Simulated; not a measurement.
# Ni2S2, a composed functional: a self-consistent calculation at fixed positions

Program: an electronic-structure code (development build), plane waves with its own PAW datasets. The cell is strained, with displaced atoms. It was generated, and needn't be a real material.

## Input

Lengths are in Å, energies in eV and positions fractional. Keys for the starting density, mixing and convergence are left out.

```yaml
crystal:
  lattice:
    - [1.741523, 3.066837, -0.007858]
    - [-1.795461, 3.097979, -0.071478]
    - [0.098984, -0.071266, 5.4133]
  atoms:
    - { symbol: Ni, position: [0.0002, 0.986602, 0.999414], spin: 2.0 }
    - { symbol: Ni, position: [0.985654, 0.992431, 0.508234], spin: 2.0 }
    - { symbol: S, position: [0.317073, 0.33727, 0.256145], spin: 0.0 }
    - { symbol: S, position: [0.652959, 0.68705, 0.749473], spin: 0.0 }
kpoints:
  mp_grid: { grid: [6, 6, 4], shift: [0, 0, 0] }
magnetization:
  spin_polarized: true
scf:
  occupations: { method: fermi_dirac }
hamiltonian:
  pseudopotentials: { kind: paw }
  xc:
    exchange: hjs_pbesol
    correlation: pbesol
    exx: { coeff: 0.307, omega: 0.296 }
basis:
  ecutwfc: 420
```

## Result

- Free energy: -13416.3649 eV per cell, -3354.0912 eV per atom (its zero depends on the PAW datasets)
- Energy extrapolated to zero smearing: -13416.3649 eV per cell
- Valence electrons: 48
- k-points at the start of the run: 76
- Spin: collinear
- Total spin moment of the cell: about 0.0 μB

Electrons near each atom are the smooth valence density's integral over a sphere (radii in Å: Ni 1.38, S 1.32). The spheres may overlap, only waves up to 11 Å⁻¹ are summed, and the values aren't ionic charges. The spin moments are the program's own, from other spheres that don't overlap.

| Atom | Electrons | Spin moment, μB |
|---|---|---|
| Ni 1 | 17.43 | -1.51 |
| Ni 2 | 17.48 | 1.51 |
| S 3 | 5.46 | 0.00 |
| S 4 | 5.49 | 0.00 |

Long-wave Fourier components of the smooth valence density, as the integral over the cell of the density times exp(-iG·r), in electrons:

| h k l | d, Å | Re | Im |
|---|---|---|---|
| 0 0 1 | 5.409 | -0.18 | 0.90 |
| 0 1 0 | 3.089 | 24.8 | 2.01 |
| 1 1 0 | 3.081 | 24.1 | 2.96 |
| 1 0 0 | 3.044 | 24.5 | 0.95 |
| 0 1 -1 | 2.735 | 3.98 | -0.48 |
| 1 1 -1 | 2.707 | -3.37 | -1.53 |
| 0 0 2 | 2.705 | 21.3 | -1.08 |
| 1 0 1 | 2.674 | -3.58 | -0.74 |
| 1 1 1 | 2.648 | 3.47 | 0.00 |
| 0 1 1 | 2.633 | -3.60 | 1.51 |
| 1 0 -1 | 2.632 | 3.65 | -1.46 |
| 0 1 -2 | 2.081 | 22.2 | 2.44 |
| 1 1 -2 | 2.059 | 22.1 | 3.44 |
| 1 0 2 | 2.041 | 22.2 | -0.04 |

This state isn't known to be the ground state.
